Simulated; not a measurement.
# Al4IrEuSi2, PBE: a self-consistent calculation at fixed positions

Program: an electronic-structure code (development build), plane waves with its own PAW datasets. The cell is a crystal's, with a point defect. It was generated, and needn't be a real material.

## Input

Lengths are in Å, energies in eV and positions fractional. Keys for the starting density, mixing and convergence are left out.

```yaml
crystal:
  lattice:
    - [4.215478, 0.00675, 0.006459]
    - [0.00675, 4.210204, -0.000481]
    - [0.012734, -0.000947, 8.306419]
  atoms:
    - { symbol: Al, position: [0.989696, 0.033716, 0.502679] }
    - { symbol: Ir, position: [0.986007, 0.965997, 0.003151] }
    - { symbol: Al, position: [0.009009, 0.460119, 0.170511] }
    - { symbol: Al, position: [0.541187, 0.971874, 0.184305] }
    - { symbol: Al, position: [0.014368, 0.487786, 0.825857] }
    - { symbol: Eu, position: [0.501966, 0.960286, 0.819675] }
    - { symbol: Si, position: [0.506565, 0.489686, 0.312694] }
    - { symbol: Si, position: [0.469481, 0.519658, 0.635655] }
kpoints:
  mp_grid: { grid: [4, 4, 2], shift: [0.0, 0.0, 0.5] }
magnetization:
  spin_polarized: false
scf:
  occupations: { method: fermi_dirac }
  lower_state_search: "off"
hamiltonian:
  pseudopotentials: { kind: paw }
  xc: pbe
basis:
  ecutwfc: 420
```

## Result

- Free energy: -24116.3102 eV per cell, -3014.5388 eV per atom (its zero depends on the PAW datasets)
- Energy extrapolated to zero smearing: -24115.9314 eV per cell
- Valence electrons: 54
- k-points at the start of the run: 16
- Spin: not polarised

Electrons near each atom are the smooth valence density's integral over a sphere (radii in Å: Al 1.40, Ir 1.40, Eu 1.40, Si 1.40). The spheres may overlap, only waves up to 11 Å⁻¹ are summed, and the values aren't ionic charges.

| Atom | Electrons |
|---|---|
| Al 1 | 1.65 |
| Ir 2 | 16.41 |
| Al 3 | 2.42 |
| Al 4 | 2.48 |
| Al 5 | 2.37 |
| Eu 6 | 15.31 |
| Si 7 | 3.54 |
| Si 8 | 3.46 |

Long-wave Fourier components of the smooth valence density, as the integral over the cell of the density times exp(-iG·r), in electrons:

| h k l | d, Å | Re | Im |
|---|---|---|---|
| 0 0 1 | 8.306 | 19.7 | 11.0 |
| 1 0 0 | 4.215 | -1.17 | 1.21 |
| 0 1 0 | 4.210 | 20.3 | 5.53 |
| 0 0 2 | 4.153 | 1.96 | 7.26 |
| 1 0 1 | 3.764 | 9.14 | -8.09 |
| 0 1 -1 | 3.756 | 19.6 | -5.48 |
| 0 1 1 | 3.755 | 13.9 | 13.0 |
| 1 0 -1 | 3.754 | 8.06 | 10.7 |
| 1 1 0 | 2.984 | 1.30 | 0.69 |
| 1 -1 0 | 2.974 | 1.72 | 2.07 |
| 1 0 2 | 2.963 | 16.9 | -6.21 |
| 0 1 -2 | 2.957 | 6.83 | -6.12 |
| 0 1 2 | 2.956 | 3.73 | 7.08 |
| 1 0 -2 | 2.954 | 17.1 | 7.85 |

This state isn't known to be the ground state. Spin polarisation was switched off, and a magnetic state may lie much lower.
